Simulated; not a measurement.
# W, r2SCAN: a self-consistent calculation at fixed positions

Program: an electronic-structure code (development build), plane waves with its own PAW datasets. The cell matches entry 9006512 of the Crystallography Open Database, at 1.016 times its volume per atom.

## Input

Lengths are in Å, energies in eV and positions fractional. Keys for the starting density, mixing and convergence are left out.

```yaml
crystal:
  lattice:
    - [-1.62354837, 1.62354837, 1.62354837]
    - [1.62354837, -1.62354837, 1.62354837]
    - [1.62354837, 1.62354837, -1.62354837]
  atoms:
    - { symbol: W, position: [0.0, 0.0, 0.0] }
kpoints:
  mp_grid: { grid: [8, 8, 8], shift: [0.5, 0.5, 0.5] }
magnetization:
  spin_polarized: false
scf:
  occupations: { method: fermi_dirac }
  lower_state_search: "off"
hamiltonian:
  pseudopotentials: { kind: paw }
  xc: r2scan
basis:
  ecutwfc: 500
```

## Result

- Free energy: -10397.2235 eV per cell, -10397.2235 eV per atom (its zero depends on the PAW datasets)
- Energy extrapolated to zero smearing: -10397.2139 eV per cell
- Valence electrons: 14
- k-points at the start of the run: 26
- Spin: not polarised

Electrons near each atom are the smooth valence density's integral over a sphere (radii in Å: W 1.40). The spheres may overlap, only waves up to 11 Å⁻¹ are summed, and the values aren't ionic charges.

| Atom | Electrons |
|---|---|
| W 1 | 12.45 |

Long-wave Fourier components of the smooth valence density, as its integral over the cell times exp(-iG·r), in electrons:

| h k l | d, Å | Re | Im |
|---|---|---|---|
| 0 0 1 | 2.296 | 4.98 | 0.00 |
| 0 1 0 | 2.296 | 4.98 | 0.00 |
| 0 1 -1 | 2.296 | 4.98 | 0.00 |
| 1 0 0 | 2.296 | 4.98 | 0.00 |
| 1 0 -1 | 2.296 | 4.98 | 0.00 |
| 1 -1 0 | 2.296 | 4.98 | 0.00 |
| 1 1 -1 | 1.623 | 2.31 | 0.00 |
| 1 -1 1 | 1.623 | 2.31 | 0.00 |
| 1 -1 -1 | 1.623 | 2.31 | 0.00 |
| 0 1 1 | 1.326 | 1.16 | 0.00 |
| 0 1 -2 | 1.326 | 1.16 | 0.00 |
| 0 2 -1 | 1.326 | 1.16 | 0.00 |
| 1 0 1 | 1.326 | 1.16 | 0.00 |
| 1 0 -2 | 1.326 | 1.16 | 0.00 |

This state isn't known to be the ground state.
